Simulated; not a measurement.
# Br6, r2SCAN: a self-consistent calculation at fixed positions

Program: an electronic-structure code (development build), plane waves with its own PAW datasets. The cell is a known structure type with other elements put in, then strained and with its atoms displaced. It was generated, and needn't be a real material.

## Input

Lengths are in Å, energies in eV and positions fractional. Keys for the starting density, mixing and convergence are left out.

```yaml
crystal:
  lattice:
    - [-0.032152, 3.3e-05, 5.902312]
    - [5.929951, 0.057266, -0.032098]
    - [3.034829, 5.471904, -2.967175]
  atoms:
    - { symbol: Br, position: [0.089908, 0.082799, 0.224069] }
    - { symbol: Br, position: [0.860727, 0.915275, 0.745899] }
    - { symbol: Br, position: [0.403468, 0.324225, 0.75745] }
    - { symbol: Br, position: [0.618791, 0.641472, 0.250539] }
    - { symbol: Br, position: [0.242285, 0.004444, 0.957893] }
    - { symbol: Br, position: [0.779905, 0.97693, 0.023045] }
kpoints:
  mp_grid: { grid: [4, 4, 4], shift: [0.0, 0.0, 0.5] }
magnetization:
  spin_polarized: false
scf:
  occupations: { method: fermi_dirac }
  lower_state_search: "off"
hamiltonian:
  pseudopotentials: { kind: paw }
  xc: r2scan
basis:
  ecutwfc: 500
```

## Result

- Free energy: -16745.4578 eV per cell, -2790.9096 eV per atom (its zero depends on the PAW datasets)
- Energy extrapolated to zero smearing: -16745.3513 eV per cell
- Valence electrons: 42
- k-points at the start of the run: 32
- Spin: not polarised

Electrons near each atom are the smooth valence density's integral over a sphere (radii in Å: Br 1.40). The spheres may overlap, only waves up to 11 Å⁻¹ are summed, and the values aren't ionic charges.

| Atom | Electrons |
|---|---|
| Br 1 | 6.39 |
| Br 2 | 6.27 |
| Br 3 | 6.25 |
| Br 4 | 6.18 |
| Br 5 | 6.52 |
| Br 6 | 6.79 |

Long-wave Fourier components of the smooth valence density, as its integral over the cell times exp(-iG·r), in electrons:

| h k l | d, Å | Re | Im |
|---|---|---|---|
| 0 0 1 | 5.442 | 11.0 | 0.71 |
| 0 1 1 | 5.250 | 14.0 | 1.53 |
| 1 0 0 | 5.189 | 0.84 | 1.70 |
| 1 0 -1 | 5.188 | -0.32 | 0.72 |
| 0 1 0 | 5.164 | 13.2 | 0.11 |
| 1 -1 -1 | 4.206 | -0.30 | 0.45 |
| 1 1 0 | 4.160 | 2.17 | 0.32 |
| 1 -1 -2 | 3.350 | -14.1 | 1.34 |
| 1 1 1 | 3.328 | -11.1 | -1.64 |
| 1 -1 0 | 3.306 | 13.9 | -0.37 |
| 1 1 -1 | 3.283 | 11.7 | 0.84 |
| 0 1 2 | 3.122 | 3.44 | 0.01 |
| 1 0 1 | 3.091 | 2.05 | -1.27 |
| 1 0 -2 | 3.091 | -1.05 | 0.30 |

This state isn't known to be the ground state.
